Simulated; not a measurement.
# Cd2Sb2Pb, a composed functional: a self-consistent calculation at fixed positions

Program: an electronic-structure code (development build), plane waves with its own PAW datasets. The cell is a known structure type with other elements put in, then strained and with its atoms displaced. It was generated, and needn't be a real material.

## Input

Lengths are in Å, energies in eV and positions fractional. Keys for the starting density, mixing and convergence are left out.

```yaml
crystal:
  lattice:
    - [2.465767, 4.11114, 0.039024]
    - [-2.378125, 4.06054, -0.034593]
    - [0.120299, 0.00418, 7.669145]
  atoms:
    - { symbol: Cd, position: [0.377786, 0.267993, 0.652459] }
    - { symbol: Cd, position: [0.700333, 0.604365, 0.365786] }
    - { symbol: Sb, position: [0.25221, 0.324998, 0.264531] }
    - { symbol: Sb, position: [0.683948, 0.617959, 0.739813] }
    - { symbol: Pb, position: [0.007593, 0.913616, 0.017144] }
kpoints:
  mp_grid: { grid: [4, 4, 3], shift: [0.0, 0.0, 0.5] }
magnetization:
  spin_polarized: false
scf:
  occupations: { method: fermi_dirac, width: 0.1401 }
  lower_state_search: "off"
hamiltonian:
  pseudopotentials: { kind: paw }
  xc: { exchange: r2scan, correlation: pbe }
basis:
  ecutwfc: 500
```

## Result

- Free energy: -41451.7962 eV per cell, -8290.3592 eV per atom (its zero depends on the PAW datasets)
- Energy extrapolated to zero smearing: -41451.7806 eV per cell
- Valence electrons: 84
- k-points at the start of the run: 26
- Spin: not polarised

Electrons near each atom are the smooth valence density's integral over a sphere (radii in Å: Cd 1.40, Sb 1.40, Pb 1.40). The spheres may overlap, only waves up to 11 Å⁻¹ are summed, and the values aren't ionic charges.

| Atom | Electrons |
|---|---|
| Cd 1 | 18.70 |
| Cd 2 | 18.81 |
| Sb 3 | 13.26 |
| Sb 4 | 13.19 |
| Pb 5 | 11.83 |

Long-wave Fourier components of the smooth valence density, as its integral over the cell times exp(-iG·r), in electrons:

| h k l | d, Å | Re | Im |
|---|---|---|---|
| 0 0 1 | 7.666 | -12.8 | 0.04 |
| 1 0 0 | 4.204 | -11.4 | 2.67 |
| 0 1 0 | 4.127 | -19.4 | -3.54 |
| 1 1 0 | 4.085 | -19.8 | -3.11 |
| 0 0 2 | 3.833 | -19.0 | -0.61 |
| 1 0 1 | 3.729 | 18.0 | -14.2 |
| 0 1 -1 | 3.674 | 14.0 | 3.65 |
| 1 0 -1 | 3.645 | 18.8 | 6.80 |
| 1 1 1 | 3.606 | 11.9 | 8.08 |
| 1 1 -1 | 3.604 | 22.6 | 5.63 |
| 0 1 1 | 3.595 | 20.7 | 11.1 |
| 1 0 2 | 2.872 | -4.27 | 5.77 |
| 0 1 -2 | 2.846 | 34.7 | 18.8 |
| 1 1 2 | 2.796 | 39.5 | 5.91 |

This state isn't known to be the ground state.
